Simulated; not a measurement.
# Co2Ba3Cl2O5, a composed functional: a self-consistent calculation at fixed positions

Program: an electronic-structure code (development build), plane waves with its own PAW datasets. The cell is a known structure type with other elements put in, then strained and with its atoms displaced. It was generated, and needn't be a real material.

## Input

Lengths are in Å, energies in eV and positions fractional. Keys for the starting density, mixing and convergence are left out.

```yaml
crystal:
  lattice:
    - [0.007426, 4.071889, -0.026396]
    - [4.136947, 0.007426, 0.057497]
    - [1.904535, 2.116623, -11.744555]
  atoms:
    - { symbol: Co, position: [0.584457, 0.601583, 0.832194] }
    - { symbol: Co, position: [0.452296, 0.396601, 0.164975] }
    - { symbol: Ba, position: [0.036146, 0.010667, 0.008645] }
    - { symbol: Ba, position: [0.14485, 0.193009, 0.666635] }
    - { symbol: Ba, position: [0.833545, 0.841552, 0.308803] }
    - { symbol: Cl, position: [0.705232, 0.776248, 0.571672] }
    - { symbol: Cl, position: [0.240353, 0.211183, 0.423743] }
    - { symbol: O, position: [0.449667, 0.47809, 0.001783] }
    - { symbol: O, position: [0.531659, 0.089151, 0.818215] }
    - { symbol: O, position: [0.101303, 0.565043, 0.806806] }
    - { symbol: O, position: [0.376313, 0.955968, 0.173166] }
    - { symbol: O, position: [0.934049, 0.398613, 0.188113] }
kpoints:
  mp_grid: { grid: [5, 5, 2], shift: [0.0, 0.0, 0.0] }
magnetization:
  spin_polarized: false
scf:
  occupations: { method: fermi_dirac }
  lower_state_search: "off"
hamiltonian:
  pseudopotentials: { kind: paw }
  xc: { exchange: { rpw86: 0.64, slater: 0.36 }, correlation: pbe }
basis:
  ecutwfc: 420
```

## Result

- Free energy: -32890.7583 eV per cell, -2740.8965 eV per atom (its zero depends on the PAW datasets)
- Energy extrapolated to zero smearing: -32890.5586 eV per cell
- Valence electrons: 108
- k-points at the start of the run: 26
- Spin: not polarised

Electrons near each atom are the smooth valence density's integral over a sphere (radii in Å: Co 1.39, Ba 1.40, Cl 1.28, O 0.95). The spheres may overlap, only waves up to 11 Å⁻¹ are summed, and the values aren't ionic charges.

| Atom | Electrons |
|---|---|
| Co 1 | 16.55 |
| Co 2 | 16.92 |
| Ba 3 | 7.39 |
| Ba 4 | 7.46 |
| Ba 5 | 7.50 |
| Cl 6 | 6.26 |
| Cl 7 | 6.27 |
| O 8 | 5.55 |
| O 9 | 5.54 |
| O 10 | 5.55 |
| O 11 | 5.62 |
| O 12 | 5.60 |

Long-wave Fourier components of the smooth valence density, as its integral over the cell times exp(-iG·r), in electrons:

| h k l | d, Å | Re | Im |
|---|---|---|---|
| 0 0 1 | 11.756 | 21.3 | -0.98 |
| 0 0 2 | 5.878 | -19.6 | -3.00 |
| 0 1 0 | 4.093 | -14.9 | -4.04 |
| 0 1 1 | 4.054 | -25.3 | -4.15 |
| 1 0 1 | 4.021 | -20.2 | -3.82 |
| 1 0 0 | 4.003 | -20.2 | -3.20 |
| 0 0 3 | 3.919 | -28.7 | -0.78 |
| 0 1 -1 | 3.701 | -2.18 | 1.07 |
| 1 0 2 | 3.633 | -1.66 | -3.22 |
| 0 1 2 | 3.616 | -4.25 | -0.68 |
| 1 0 -1 | 3.594 | -8.73 | -0.91 |
| 0 1 -2 | 3.150 | 21.5 | 0.59 |
| 1 0 3 | 3.098 | 16.5 | -1.69 |
| 0 1 3 | 3.063 | 13.4 | 0.98 |

This state isn't known to be the ground state.
